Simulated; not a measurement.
# TmF5, a composed functional: a self-consistent calculation at fixed positions

Program: an electronic-structure code (development build), plane waves with its own PAW datasets. The system is an isolated atom, molecule or cluster in a periodic box.

## Input

Lengths are in Å, energies in eV and positions fractional. Keys for the starting density, mixing and convergence are left out.

```yaml
crystal:
  lattice:
    - [12.106722, 0.0, 0.0]
    - [0.0, 12.106722, 0.0]
    - [0.0, 0.0, 12.106722]
  atoms:
    - { symbol: Tm, position: [0.5, 0.5, 0.5] }
    - { symbol: F, position: [0.689295353, 0.5, 0.5] }
    - { symbol: F, position: [0.405352323, 0.663934585, 0.5] }
    - { symbol: F, position: [0.405352323, 0.336065415, 0.5] }
    - { symbol: F, position: [0.5, 0.5, 0.689295353] }
    - { symbol: F, position: [0.5, 0.5, 0.310704647] }
kpoints:
  mp_grid: { grid: [1, 1, 1], shift: [0.0, 0.0, 0.0] }
magnetization:
  spin_polarized: false
scf:
  occupations: { method: gaussian, width: 0.0456 }
  lower_state_search: "off"
hamiltonian:
  pseudopotentials: { kind: paw }
  xc: { exchange: pbe, correlation: pbe }
basis:
  ecutwfc: 420
```

## Result

- Free energy: -16949.4564 eV per cell, -2824.9094 eV per atom (its zero depends on the PAW datasets)
- Energy extrapolated to zero smearing: -16949.3983 eV per cell
- Valence electrons: 58
- k-points at the start of the run: 1
- Spin: not polarised

Electrons near each atom are the smooth valence density's integral over a sphere (radii in Å: Tm 1.40, F 0.96). The spheres may overlap, only waves up to 11 Å⁻¹ are summed, and the values aren't ionic charges.

| Atom | Electrons |
|---|---|
| Tm 1 | 20.54 |
| F 2 | 6.49 |
| F 3 | 6.49 |
| F 4 | 6.49 |
| F 5 | 6.48 |
| F 6 | 6.48 |

Long-wave Fourier components of the smooth valence density, as its integral over the cell times exp(-iG·r), in electrons:

| h k l | d, Å | Re | Im |
|---|---|---|---|
| 0 0 1 | 12.107 | -47.9 | 0.00 |
| 0 1 0 | 12.107 | -49.9 | 0.00 |
| 1 0 0 | 12.107 | -49.9 | -1.37 |
| 0 1 1 | 8.561 | 40.1 | 0.00 |
| 0 1 -1 | 8.561 | 40.1 | 0.00 |
| 1 0 1 | 8.561 | 40.1 | 1.35 |
| 1 0 -1 | 8.561 | 40.1 | 1.35 |
| 1 1 0 | 8.561 | 43.2 | -2.46 |
| 1 -1 0 | 8.561 | 43.2 | -2.46 |
| 1 1 1 | 6.990 | -33.7 | 2.42 |
| 1 1 -1 | 6.990 | -33.7 | 2.42 |
| 1 -1 1 | 6.990 | -33.7 | 2.42 |
| 1 -1 -1 | 6.990 | -33.7 | 2.42 |
| 0 0 2 | 6.053 | 30.2 | 0.00 |

This state isn't known to be the ground state.
